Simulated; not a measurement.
# CrCaF6, a composed functional: a self-consistent calculation at fixed positions

Program: an electronic-structure code (development build), plane waves with its own PAW datasets. The cell is a slab in vacuum. It was generated, and needn't be a real material.

## Input

Lengths are in Å, energies in eV and positions fractional. Keys for the starting density, mixing and convergence are left out.

```yaml
crystal:
  lattice:
    - [5.224699, 0.0, 0.0]
    - [-2.615769, -4.893832, 0.0]
    - [0.0, 0.0, 20.75414353]
  atoms:
    - { symbol: Cr, position: [0.319781, 0.751476, 0.57838215] }
    - { symbol: Ca, position: [0.614316, 0.405716, 0.47227332] }
    - { symbol: F, position: [0.388178, 0.632256, 0.4984303] }
    - { symbol: F, position: [0.953464, 0.756305, 0.40955677] }
    - { symbol: F, position: [0.910629, 0.550314, 0.5550668] }
    - { symbol: F, position: [0.867788, 0.173404, 0.44221042] }
    - { symbol: F, position: [0.307923, 0.047299, 0.52815055] }
    - { symbol: F, position: [0.716362, 0.95168, 0.59044323] }
kpoints:
  mp_grid: { grid: [4, 4, 1], shift: [0.0, 0.5, 0.0] }
magnetization:
  spin_polarized: true
scf:
  occupations: { method: fermi_dirac }
hamiltonian:
  pseudopotentials: { kind: paw }
  xc: { exchange: slater, correlation: pbe }
efield:
  axis: 3
  dipole_correction: true
basis:
  ecutwfc: 420
```

## Result

- Free energy: -9753.9793 eV per cell, -1219.2474 eV per atom (its zero depends on the PAW datasets)
- Energy extrapolated to zero smearing: -9753.8842 eV per cell
- Valence electrons: 66
- k-points at the start of the run: 8
- Spin: collinear
- Total spin moment of the cell: about 2.0 μB

Electrons near each atom are the smooth valence density's integral over a sphere (radii in Å: Cr 1.40, Ca 1.40, F 0.96). The spheres may overlap, only waves up to 11 Å⁻¹ are summed, and the values aren't ionic charges. The spin moments are the program's own, from other spheres that don't overlap.

| Atom | Electrons | Spin moment, μB |
|---|---|---|
| Cr 1 | 13.67 | 2.23 |
| Ca 2 | 8.57 | 0.00 |
| F 3 | 6.64 | -0.01 |
| F 4 | 6.45 | -0.46 |
| F 5 | 6.65 | 0.01 |
| F 6 | 6.47 | -0.41 |
| F 7 | 6.61 | -0.03 |
| F 8 | 6.62 | 0.02 |

Long-wave Fourier components of the smooth valence density, as its integral over the cell times exp(-iG·r), in electrons:

| h k l | d, Å | Re | Im |
|---|---|---|---|
| 0 0 1 | 20.754 | -60.5 | 5.73 |
| 0 0 2 | 10.377 | 45.8 | -9.86 |
| 0 0 3 | 6.918 | -26.0 | 11.3 |
| 0 0 4 | 5.189 | 6.57 | -9.92 |
| 0 1 0 | 4.894 | -0.85 | 14.8 |
| 0 1 1 | 4.763 | -4.17 | -10.1 |
| 0 1 -1 | 4.763 | 7.57 | -14.7 |
| 1 -1 0 | 4.611 | -12.1 | -0.94 |
| 1 0 0 | 4.608 | -2.73 | 1.10 |
| 1 -1 1 | 4.501 | 5.91 | -5.09 |
| 1 -1 -1 | 4.501 | 16.0 | 7.92 |
| 1 0 1 | 4.498 | 7.94 | -5.79 |
| 1 0 -1 | 4.498 | -1.20 | 4.90 |
| 0 1 2 | 4.426 | 6.80 | 2.30 |

This state isn't known to be the ground state.
